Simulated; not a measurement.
# N6FeC6Ag3, BLYP: a self-consistent calculation at fixed positions

Program: an electronic-structure code (development build), plane waves with its own PAW datasets. The cell is disordered. It was generated, and needn't be a real material.

## Input

Lengths are in Å, energies in eV and positions fractional. Keys for the starting density, mixing and convergence are left out.

```yaml
crystal:
  lattice:
    - [6.80692, 0.015176, -0.615197]
    - [0.719905, 6.089884, -0.186441]
    - [-0.986765, 1.117165, 7.416559]
  atoms:
    - { symbol: "N", position: [0.456667, 0.028936, 0.889812] }
    - { symbol: "N", position: [0.997732, 0.033688, 0.176706] }
    - { symbol: "N", position: [0.795218, 0.222544, 0.904327] }
    - { symbol: "N", position: [0.101009, 0.632005, 0.767391] }
    - { symbol: "N", position: [0.10873, 0.390083, 0.549337] }
    - { symbol: "N", position: [0.144182, 0.252422, 0.856201] }
    - { symbol: Fe, position: [0.812269, 0.721635, 0.973059] }
    - { symbol: C, position: [0.129522, 0.668672, 0.317081] }
    - { symbol: C, position: [0.163397, 0.014581, 0.499145] }
    - { symbol: C, position: [0.940488, 0.01406, 0.705426] }
    - { symbol: C, position: [0.188455, 0.876515, 0.983435] }
    - { symbol: C, position: [0.884311, 0.373289, 0.26683] }
    - { symbol: C, position: [0.354907, 0.976878, 0.269616] }
    - { symbol: Ag, position: [0.451063, 0.446803, 0.088646] }
    - { symbol: Ag, position: [0.742499, 0.71758, 0.469487] }
    - { symbol: Ag, position: [0.527356, 0.244009, 0.54747] }
kpoints:
  mp_grid: { grid: [3, 3, 3], shift: [0.5, 0.5, 0.5] }
magnetization:
  spin_polarized: false
scf:
  occupations: { method: fermi_dirac }
  lower_state_search: "off"
hamiltonian:
  pseudopotentials: { kind: paw }
  xc: blyp
basis:
  ecutwfc: 420
```

## Result

- Free energy: -31066.9156 eV per cell, -1941.6822 eV per atom (its zero depends on the PAW datasets)
- Energy extrapolated to zero smearing: -31066.5952 eV per cell
- Valence electrons: 127
- k-points at the start of the run: 14
- Spin: not polarised

Electrons near each atom are the smooth valence density's integral over a sphere (radii in Å: N 1.02, Fe 1.40, C 1.06, Ag 1.40). The spheres may overlap, only waves up to 11 Å⁻¹ are summed, and the values aren't ionic charges.

| Atom | Electrons |
|---|---|
| N 1 | 4.13 |
| N 2 | 4.16 |
| N 3 | 4.11 |
| N 4 | 4.15 |
| N 5 | 4.14 |
| N 6 | 4.09 |
| Fe 7 | 14.68 |
| C 8 | 2.91 |
| C 9 | 2.89 |
| C 10 | 2.94 |
| C 11 | 2.93 |
| C 12 | 2.92 |
| C 13 | 2.94 |
| Ag 14 | 17.67 |
| Ag 15 | 17.70 |
| Ag 16 | 17.68 |

Long-wave Fourier components of the smooth valence density, as the integral over the cell of the density times exp(-iG·r), in electrons:

| h k l | d, Å | Re | Im |
|---|---|---|---|
| 0 0 1 | 7.318 | 0.76 | -0.38 |
| 1 0 0 | 6.597 | -7.87 | 14.5 |
| 0 1 0 | 6.036 | -9.77 | 0.81 |
| 1 0 -1 | 5.591 | 5.89 | -12.9 |
| 0 1 1 | 4.992 | 1.02 | 13.8 |
| 1 1 0 | 4.824 | -11.4 | 18.2 |
| 1 0 1 | 4.415 | 3.15 | -0.86 |
| 0 1 -1 | 4.381 | -11.5 | -1.20 |
| 1 -1 0 | 4.157 | 28.2 | -24.1 |
| 1 1 -1 | 4.153 | 20.8 | 7.87 |
| 1 -1 -1 | 4.052 | 8.27 | 16.7 |
| 1 1 1 | 3.913 | 7.38 | -10.7 |
| 0 0 2 | 3.659 | 37.4 | -2.68 |
| 1 0 -2 | 3.573 | -8.99 | 5.10 |

This state isn't known to be the ground state. Spin polarisation was switched off, and a magnetic state may lie much lower.
